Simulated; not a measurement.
# B4Ni16La4, a composed functional: a self-consistent calculation at fixed positions

Program: an electronic-structure code (development build), plane waves with its own PAW datasets. The cell is disordered. It was generated, and needn't be a real material.

## Input

Lengths are in Å, energies in eV and positions fractional. Keys for the starting density, mixing and convergence are left out.

```yaml
crystal:
  lattice:
    - [7.073733, -0.834889, -0.802802]
    - [0.541624, 6.873194, 0.525323]
    - [-0.252028, -0.975513, 7.203698]
  atoms:
    - { symbol: B, position: [0.367812, 0.656116, 0.305642] }
    - { symbol: B, position: [0.420059, 0.409579, 0.210543] }
    - { symbol: B, position: [0.437438, 0.502594, 0.501699] }
    - { symbol: B, position: [0.954146, 0.752014, 0.398136] }
    - { symbol: Ni, position: [0.54541, 0.096168, 0.705946] }
    - { symbol: Ni, position: [0.87749, 0.668117, 0.101617] }
    - { symbol: Ni, position: [0.275948, 0.647215, 0.027313] }
    - { symbol: Ni, position: [0.519124, 0.861968, 0.473107] }
    - { symbol: Ni, position: [0.769052, 0.927233, 0.882963] }
    - { symbol: Ni, position: [0.650676, 0.5943, 0.311474] }
    - { symbol: Ni, position: [0.735087, 0.177565, 0.286911] }
    - { symbol: Ni, position: [0.863677, 0.227331, 0.026954] }
    - { symbol: Ni, position: [0.053418, 0.803706, 0.82969] }
    - { symbol: Ni, position: [0.116716, 0.010025, 0.465799] }
    - { symbol: Ni, position: [0.225144, 0.590405, 0.676574] }
    - { symbol: Ni, position: [0.465028, 0.211329, 0.413713] }
    - { symbol: Ni, position: [0.595032, 0.845308, 0.116595] }
    - { symbol: Ni, position: [0.789735, 0.738056, 0.613259] }
    - { symbol: Ni, position: [0.407185, 0.843727, 0.830026] }
    - { symbol: Ni, position: [0.280352, 0.269365, 0.640118] }
    - { symbol: La, position: [0.89152, 0.264096, 0.657839] }
    - { symbol: La, position: [0.09327, 0.423077, 0.322043] }
    - { symbol: La, position: [0.571403, 0.456501, 0.896652] }
    - { symbol: La, position: [0.23335, 0.149994, 0.989353] }
kpoints:
  mp_grid: { grid: [3, 3, 3], shift: [0.5, 0.0, 0.0] }
magnetization:
  spin_polarized: false
scf:
  occupations: { method: fermi_dirac, width: 0.011 }
  lower_state_search: "off"
hamiltonian:
  pseudopotentials: { kind: paw }
  xc: { exchange: r2scan, correlation: pbe }
basis:
  ecutwfc: 500
```

## Result

- Free energy: -119187.7841 eV per cell, -4966.1577 eV per atom (its zero depends on the PAW datasets)
- Energy extrapolated to zero smearing: -119187.7791 eV per cell
- Valence electrons: 344
- k-points at the start of the run: 14
- Spin: not polarised

Electrons near each atom are the smooth valence density's integral over a sphere (radii in Å: B 1.15, Ni 1.38, La 1.40). The spheres may overlap, only waves up to 11 Å⁻¹ are summed, and the values aren't ionic charges.

| Atom | Electrons |
|---|---|
| B 1 | 3.04 |
| B 2 | 2.99 |
| B 3 | 2.79 |
| B 4 | 2.56 |
| Ni 5 | 18.06 |
| Ni 6 | 17.65 |
| Ni 7 | 17.87 |
| Ni 8 | 17.80 |
| Ni 9 | 17.88 |
| Ni 10 | 18.04 |
| Ni 11 | 17.56 |
| Ni 12 | 17.84 |
| Ni 13 | 17.79 |
| Ni 14 | 17.47 |
| Ni 15 | 17.88 |
| Ni 16 | 18.01 |
| Ni 17 | 17.68 |
| Ni 18 | 17.76 |
| Ni 19 | 17.92 |
| Ni 20 | 18.18 |
| La 21 | 8.40 |
| La 22 | 8.56 |
| La 23 | 8.42 |
| La 24 | 8.37 |

Long-wave Fourier components of the smooth valence density, as its integral over the cell times exp(-iG·r), in electrons:

| h k l | d, Å | Re | Im |
|---|---|---|---|
| 0 0 1 | 7.196 | -3.09 | 21.1 |
| 1 0 0 | 7.097 | -31.3 | 17.0 |
| 0 1 0 | 6.891 | 27.3 | 33.4 |
| 1 0 -1 | 5.426 | -15.7 | 12.7 |
| 0 1 -1 | 5.154 | 9.02 | 8.09 |
| 1 -1 0 | 5.087 | -7.18 | 20.4 |
| 0 1 1 | 4.817 | -22.3 | 54.1 |
| 1 1 0 | 4.812 | -22.8 | 21.8 |
| 1 0 1 | 4.748 | 61.5 | 26.4 |
| 1 1 -1 | 4.281 | 61.0 | 8.32 |
| 1 -1 -1 | 4.245 | -24.7 | 34.4 |
| 1 -1 1 | 4.068 | -24.4 | 19.9 |
| 1 1 1 | 3.768 | -5.44 | -5.64 |
| 0 0 2 | 3.598 | 8.24 | 0.31 |

This state isn't known to be the ground state.
